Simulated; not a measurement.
# Li5H6I, PBE: a self-consistent calculation at fixed positions

Program: an electronic-structure code (development build), plane waves with its own PAW datasets. The cell is a known structure type with other elements put in, then strained and with its atoms displaced. It was generated, and needn't be a real material.

## Input

Lengths are in Å, energies in eV and positions fractional. Keys for the starting density, mixing and convergence are left out.

```yaml
crystal:
  lattice:
    - [2.707041, 4.664786, -0.000462]
    - [2.708642, -4.665715, 0.000651]
    - [1.859124, 0.000282, -5.042176]
  atoms:
    - { symbol: Li, position: [0.670837, 0.330681, 0.99379] }
    - { symbol: Li, position: [0.326469, 0.671915, 0.99993] }
    - { symbol: Li, position: [0.831928, 0.172318, 0.510917] }
    - { symbol: Li, position: [0.174223, 0.83472, 0.512829] }
    - { symbol: H, position: [0.626176, 0.924826, 0.22005] }
    - { symbol: H, position: [0.092408, 0.372552, 0.758867] }
    - { symbol: H, position: [0.379589, 0.069558, 0.783365] }
    - { symbol: H, position: [0.875605, 0.61734, 0.255333] }
    - { symbol: H, position: [0.795632, 0.785792, 0.781378] }
    - { symbol: H, position: [0.228654, 0.228294, 0.233234] }
    - { symbol: Li, position: [0.497361, 0.482597, 0.517854] }
    - { symbol: I, position: [0.005194, 0.001216, 0.979171] }
kpoints:
  mp_grid: { grid: [4, 4, 4], shift: [0.0, 0.0, 0.0] }
magnetization:
  spin_polarized: false
scf:
  occupations: { method: fermi_dirac }
  lower_state_search: "off"
hamiltonian:
  pseudopotentials: { kind: paw }
  xc: pbe
basis:
  ecutwfc: 420
```

## Result

- Free energy: -8626.9618 eV per cell, -718.9135 eV per atom (its zero depends on the PAW datasets)
- Energy extrapolated to zero smearing: -8626.9114 eV per cell
- Valence electrons: 38
- k-points at the start of the run: 36
- Spin: not polarised

Electrons near each atom are the smooth valence density's integral over a sphere (radii in Å: Li 1.40, H 0.66, I 1.40). The spheres may overlap, only waves up to 11 Å⁻¹ are summed, and the values aren't ionic charges.

| Atom | Electrons |
|---|---|
| Li 1 | 2.62 |
| Li 2 | 2.60 |
| Li 3 | 2.60 |
| Li 4 | 2.61 |
| H 5 | 0.62 |
| H 6 | 0.64 |
| H 7 | 0.64 |
| H 8 | 0.62 |
| H 9 | 0.65 |
| H 10 | 0.61 |
| Li 11 | 2.69 |
| I 12 | 15.31 |

Long-wave Fourier components of the smooth valence density, as its integral over the cell times exp(-iG·r), in electrons:

| h k l | d, Å | Re | Im |
|---|---|---|---|
| 0 0 1 | 5.042 | 11.7 | 2.51 |
| 1 -1 0 | 4.665 | 11.4 | -0.67 |
| 0 1 0 | 4.463 | 11.3 | -0.41 |
| 1 0 0 | 4.462 | 11.1 | -0.39 |
| 0 1 1 | 3.999 | 10.9 | 1.79 |
| 1 0 1 | 3.998 | 10.7 | 1.33 |
| 1 -1 1 | 3.425 | 9.26 | 1.17 |
| 1 -1 -1 | 3.424 | 9.13 | -1.32 |
| 0 1 -1 | 2.929 | 8.25 | -1.08 |
| 1 0 -1 | 2.929 | 7.64 | -1.63 |
| 1 1 1 | 2.670 | 7.01 | 1.45 |
| 1 -2 0 | 2.653 | 6.93 | 0.26 |
| 2 -1 0 | 2.652 | 7.87 | -0.23 |
| 1 0 2 | 2.552 | 6.38 | 2.03 |

This state isn't known to be the ground state.
